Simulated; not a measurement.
# P4Sr4Ag4, PBE: a self-consistent calculation at fixed positions

Program: an electronic-structure code (development build), plane waves with its own PAW datasets. The cell is a slab in vacuum. It was generated, and needn't be a real material.

## Input

Lengths are in Å, energies in eV and positions fractional. Keys for the starting density, mixing and convergence are left out.

```yaml
crystal:
  lattice:
    - [4.508991, 0.0, 0.0]
    - [0.002184, -8.418211, 0.0]
    - [0.0, 0.0, 23.55768043]
  atoms:
    - { symbol: P, position: [0.923763, 0.216867, 0.4039036] }
    - { symbol: P, position: [0.41194, 0.254039, 0.58469878] }
    - { symbol: P, position: [0.392306, 0.741006, 0.36581227] }
    - { symbol: P, position: [0.912479, 0.726659, 0.52981783] }
    - { symbol: Sr, position: [0.3676, 0.010902, 0.46612459] }
    - { symbol: Sr, position: [0.930657, 0.01235, 0.63918349] }
    - { symbol: Sr, position: [0.418288, 0.507958, 0.47614369] }
    - { symbol: Sr, position: [0.934898, 0.501439, 0.63711335] }
    - { symbol: Ag, position: [0.914391, 0.742569, 0.41543514] }
    - { symbol: Ag, position: [0.423466, 0.732798, 0.57884833] }
    - { symbol: Ag, position: [0.458579, 0.261793, 0.36081651] }
    - { symbol: Ag, position: [0.959396, 0.232212, 0.52870005] }
kpoints:
  mp_grid: { grid: [4, 2, 1], shift: [0.0, 0.5, 0.0] }
magnetization:
  spin_polarized: false
scf:
  occupations: { method: fermi_dirac }
  lower_state_search: "off"
hamiltonian:
  pseudopotentials: { kind: paw }
  xc: pbe
efield:
  axis: 3
  dipole_correction: true
  amplitude: 0.071
basis:
  ecutwfc: 420
```

## Result

- Free energy: -47564.3184 eV per cell, -3963.6932 eV per atom (its zero depends on the PAW datasets)
- Energy extrapolated to zero smearing: -47564.1643 eV per cell
- Valence electrons: 136
- k-points at the start of the run: 4
- Spin: not polarised

Electrons near each atom are the smooth valence density's integral over a sphere (radii in Å: P 1.39, Sr 1.40, Ag 1.40). The spheres may overlap, only waves up to 11 Å⁻¹ are summed, and the values aren't ionic charges.

| Atom | Electrons |
|---|---|
| P 1 | 4.34 |
| P 2 | 4.38 |
| P 3 | 4.17 |
| P 4 | 4.43 |
| Sr 5 | 8.02 |
| Sr 6 | 7.95 |
| Sr 7 | 8.02 |
| Sr 8 | 7.98 |
| Ag 9 | 18.07 |
| Ag 10 | 18.12 |
| Ag 11 | 18.01 |
| Ag 12 | 18.10 |

Long-wave Fourier components of the smooth valence density, as the integral over the cell of the density times exp(-iG·r), in electrons:

| h k l | d, Å | Re | Im |
|---|---|---|---|
| 0 0 1 | 23.558 | -112 | -3.41 |
| 0 0 2 | 11.779 | 55.3 | 3.78 |
| 0 1 0 | 8.418 | -2.22 | -0.51 |
| 0 1 1 | 7.927 | -5.54 | -1.60 |
| 0 1 -1 | 7.927 | 8.86 | -1.33 |
| 0 0 3 | 7.853 | 0.20 | 0.43 |
| 0 1 2 | 6.849 | 7.09 | 5.39 |
| 0 1 -2 | 6.849 | -7.64 | 3.65 |
| 0 0 4 | 5.889 | -28.1 | -7.47 |
| 0 1 3 | 5.742 | -0.27 | -4.65 |
| 0 1 -3 | 5.742 | -2.07 | -0.57 |
| 0 1 4 | 4.826 | -10.5 | -4.92 |
| 0 1 -4 | 4.826 | 14.2 | -10.5 |
| 0 0 5 | 4.712 | 25.1 | 13.1 |

This state isn't known to be the ground state.
